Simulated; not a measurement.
# CdIn2Te4, a composed functional: a self-consistent calculation at fixed positions

Program: an electronic-structure code (development build), plane waves with its own PAW datasets. The cell is a slab in vacuum. It was generated, and needn't be a real material.

## Input

Lengths are in Å, energies in eV and positions fractional. Keys for the starting density, mixing and convergence are left out.

```yaml
crystal:
  lattice:
    - [6.202072, 0.0, 0.0]
    - [3.273032, -6.710649, 0.0]
    - [0.0, 0.0, 17.120714]
  atoms:
    - { symbol: Cd, position: [0.959816, 0.07625, 0.079947] }
    - { symbol: In, position: [0.330974, 0.316608, 0.241453] }
    - { symbol: In, position: [0.65202, 0.698671, 0.166066] }
    - { symbol: Te, position: [0.236774, 0.983121, 0.212997] }
    - { symbol: Te, position: [0.536736, 0.400475, 0.111781] }
    - { symbol: Te, position: [0.843044, 0.794971, 0.034783] }
    - { symbol: Te, position: [0.949668, 0.605596, 0.285718] }
kpoints:
  mp_grid: { grid: [3, 3, 1], shift: [0.0, 0.0, 0.0] }
magnetization:
  spin_polarized: false
scf:
  occupations: { method: fermi_dirac }
  lower_state_search: "off"
hamiltonian:
  pseudopotentials: { kind: paw }
  xc:
    exchange: { pbe: { weight: 1.0, kappa: 1.148, mu: 0.2346 } }
    correlation: { pbe: { weight: 1.0, beta: 0.0564 } }
basis:
  ecutwfc: 420
```

## Result

- Free energy: -47532.4135 eV per cell, -6790.3448 eV per atom (its zero depends on the PAW datasets)
- Energy extrapolated to zero smearing: -47532.3920 eV per cell
- Valence electrons: 110
- k-points at the start of the run: 5
- Spin: not polarised

Electrons near each atom are the smooth valence density's integral over a sphere (radii in Å: Cd 1.40, In 1.40, Te 1.40). The spheres may overlap, only waves up to 11 Å⁻¹ are summed, and the values aren't ionic charges.

| Atom | Electrons |
|---|---|
| Cd 1 | 18.77 |
| In 2 | 11.49 |
| In 3 | 11.58 |
| Te 4 | 14.18 |
| Te 5 | 14.16 |
| Te 6 | 14.15 |
| Te 7 | 14.25 |

Long-wave Fourier components of the smooth valence density, as its integral over the cell times exp(-iG·r), in electrons:

| h k l | d, Å | Re | Im |
|---|---|---|---|
| 0 0 1 | 17.121 | 51.8 | -77.2 |
| 0 0 2 | 8.560 | -18.3 | -48.6 |
| 0 1 0 | 6.711 | 3.28 | 7.82 |
| 0 1 1 | 6.248 | 15.3 | 6.47 |
| 0 1 -1 | 6.248 | 10.2 | -0.70 |
| 0 0 3 | 5.707 | -7.89 | -5.96 |
| 1 1 0 | 5.684 | -2.35 | 2.91 |
| 1 0 0 | 5.574 | 13.9 | 8.93 |
| 1 1 1 | 5.395 | 11.8 | 10.1 |
| 1 1 -1 | 5.395 | 19.1 | -4.56 |
| 1 0 1 | 5.301 | 1.86 | 12.3 |
| 1 0 -1 | 5.301 | 10.0 | 21.2 |
| 0 1 2 | 5.281 | 9.08 | -8.93 |
| 0 1 -2 | 5.281 | 17.6 | 13.1 |

This state isn't known to be the ground state.
